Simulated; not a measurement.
# Ba2Co2Sb2F2, r2SCAN with spin-orbit coupling: a self-consistent calculation at fixed positions

Program: an electronic-structure code (development build), plane waves with its own PAW datasets. The cell is a known structure type with other elements put in, at an estimated volume. It was generated, and needn't be a real material.

## Input

Lengths are in Å, energies in eV and positions fractional. Keys for the starting density, mixing and convergence are left out.

```yaml
crystal:
  lattice:
    - [4.313556, 0.0, 0.0]
    - [0.0, 4.313556, 0.0]
    - [0.0, 0.0, 9.174973]
  atoms:
    - { symbol: Ba, position: [0.25, 0.25, 0.35865] }
    - { symbol: Ba, position: [0.75, 0.75, 0.64135] }
    - { symbol: Co, position: [0.25, 0.75, 0.0], spin: 3, spin_axis: [0.93457, 0.18577, 0.30343] }
    - { symbol: Co, position: [0.75, 0.25, 0.0], spin: 3, spin_axis: [0.93457, 0.18577, 0.30343] }
    - { symbol: Sb, position: [0.25, 0.25, 0.81486] }
    - { symbol: Sb, position: [0.75, 0.75, 0.18514] }
    - { symbol: F, position: [0.25, 0.75, 0.5] }
    - { symbol: F, position: [0.75, 0.25, 0.5] }
kpoints:
  mp_grid: { grid: [4, 4, 2], shift: [0.0, 0.0, 0.0] }
magnetization:
  noncollinear: true
  spin_orbit: true
scf:
  occupations: { method: fermi_dirac, width: 0.0709 }
hamiltonian:
  pseudopotentials: { kind: paw_fr }
  xc: r2scan
basis:
  ecutwfc: 500
```

## Result

- Free energy: -36766.0025 eV per cell, -4595.7503 eV per atom (its zero depends on the PAW datasets)
- Energy extrapolated to zero smearing: -36765.9781 eV per cell
- Valence electrons: 98
- k-points at the start of the run: 20
- Spin: spinor wavefunctions
- Total spin moment of the cell: about (4.6, 0.9, 1.5) μB

Electrons near each atom are the smooth valence density's integral over a sphere (radii in Å: Ba 1.40, Co 1.39, Sb 1.40, F 0.96). The spheres may overlap, only waves up to 11 Å⁻¹ are summed, and the values aren't ionic charges. The spin moments are the program's own, under a smooth weight round each atom that overlaps its neighbours', so an atom can show some of a neighbour's spin and they needn't add up to the total.

| Atom | Electrons | Spin moment (x, y, z), μB |
|---|---|---|
| Ba 1 | 7.44 | 0.01, 0.00, 0.01 |
| Ba 2 | 7.44 | 0.01, 0.00, 0.01 |
| Co 3 | 16.14 | 1.98, 0.39, 0.64 |
| Co 4 | 16.14 | 1.98, 0.39, 0.64 |
| Sb 5 | 13.26 | 0.06, 0.01, 0.02 |
| Sb 6 | 13.26 | 0.06, 0.01, 0.02 |
| F 7 | 6.78 | 0.01, 0.00, 0.00 |
| F 8 | 6.78 | 0.01, 0.00, 0.00 |

Long-wave Fourier components of the smooth valence density, as its integral over the cell times exp(-iG·r), in electrons:

| h k l | d, Å | Re | Im |
|---|---|---|---|
| 0 0 1 | 9.175 | 19.2 | 0.00 |
| 0 0 2 | 4.588 | 23.6 | 0.00 |
| 0 1 1 | 3.904 | 12.0 | 0.00 |
| 0 1 -1 | 3.904 | -12.0 | 0.00 |
| 1 0 1 | 3.904 | 11.9 | 0.00 |
| 1 0 -1 | 3.904 | -11.9 | 0.00 |
| 0 1 2 | 3.143 | 20.8 | 0.00 |
| 0 1 -2 | 3.143 | -20.8 | 0.00 |
| 1 0 2 | 3.143 | 20.7 | 0.00 |
| 1 0 -2 | 3.143 | -20.7 | 0.00 |
| 0 0 3 | 3.058 | 3.44 | 0.00 |
| 1 1 0 | 3.050 | 11.2 | 0.00 |
| 1 -1 0 | 3.050 | -11.3 | 0.00 |
| 1 1 1 | 2.894 | 11.0 | 0.00 |

A later search on this cell and these settings reached a state 1.9 meV per atom lower, so the state above isn't the ground state.
